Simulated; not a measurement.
# DyH4, PBE: a self-consistent calculation at fixed positions

Program: an electronic-structure code (development build), plane waves with its own PAW datasets. The cell is a crystal's, with a point defect. It was generated, and needn't be a real material.

## Input

Lengths are in Å, energies in eV and positions fractional. Keys for the starting density, mixing and convergence are left out.

```yaml
crystal:
  lattice:
    - [-2.610885, 5.343956, 2.6932]
    - [2.669316, 0.028231, 2.695169]
    - [2.682691, 2.700453, 0.014856]
  atoms:
    - { symbol: Dy, position: [0.002774, 0.011701, 0.053906] }
    - { symbol: H, position: [0.127569, 0.384461, 0.317161] }
    - { symbol: H, position: [0.612308, 0.853561, 0.256639] }
    - { symbol: H, position: [0.321762, 0.170531, 0.61826] }
    - { symbol: H, position: [0.875058, 0.575581, 0.767857] }
kpoints:
  mp_grid: { grid: [3, 6, 6], shift: [0.0, 0.0, 0.5] }
magnetization:
  spin_polarized: false
scf:
  occupations: { method: fermi_dirac, width: 0.0334 }
  lower_state_search: "off"
hamiltonian:
  pseudopotentials: { kind: paw }
  xc: pbe
basis:
  ecutwfc: 420
```

## Result

- Free energy: -10662.6637 eV per cell, -2132.5327 eV per atom (its zero depends on the PAW datasets)
- Energy extrapolated to zero smearing: -10662.6065 eV per cell
- Valence electrons: 24
- k-points at the start of the run: 54
- Spin: not polarised

Electrons near each atom are the smooth valence density's integral over a sphere (radii in Å: Dy 1.40, H 0.66). The spheres may overlap, only waves up to 11 Å⁻¹ are summed, and the values aren't ionic charges.

| Atom | Electrons |
|---|---|
| Dy 1 | 17.81 |
| H 2 | 0.63 |
| H 3 | 0.50 |
| H 4 | 0.54 |
| H 5 | 0.65 |

Long-wave Fourier components of the smooth valence density, as its integral over the cell times exp(-iG·r), in electrons:

| h k l | d, Å | Re | Im |
|---|---|---|---|
| 1 0 0 | 6.145 | 17.5 | -0.52 |
| 1 0 1 | 3.238 | 12.4 | -3.45 |
| 0 1 1 | 3.235 | 12.2 | -4.98 |
| 0 1 0 | 3.233 | 12.7 | -1.21 |
| 1 1 1 | 3.118 | 12.9 | -5.27 |
| 0 0 1 | 3.095 | 11.4 | -4.34 |
| 1 -1 0 | 3.074 | 13.0 | 0.84 |
| 2 0 0 | 3.072 | 12.6 | -0.62 |
| 1 1 0 | 2.687 | 9.02 | -1.41 |
| 2 0 1 | 2.679 | 8.89 | -4.50 |
| 1 -1 -1 | 2.661 | 8.19 | 4.41 |
| 2 1 1 | 2.476 | 10.2 | -5.63 |
| 1 0 -1 | 2.451 | 10.3 | 3.72 |
| 2 -1 0 | 2.433 | 10.5 | -0.19 |

This state isn't known to be the ground state.
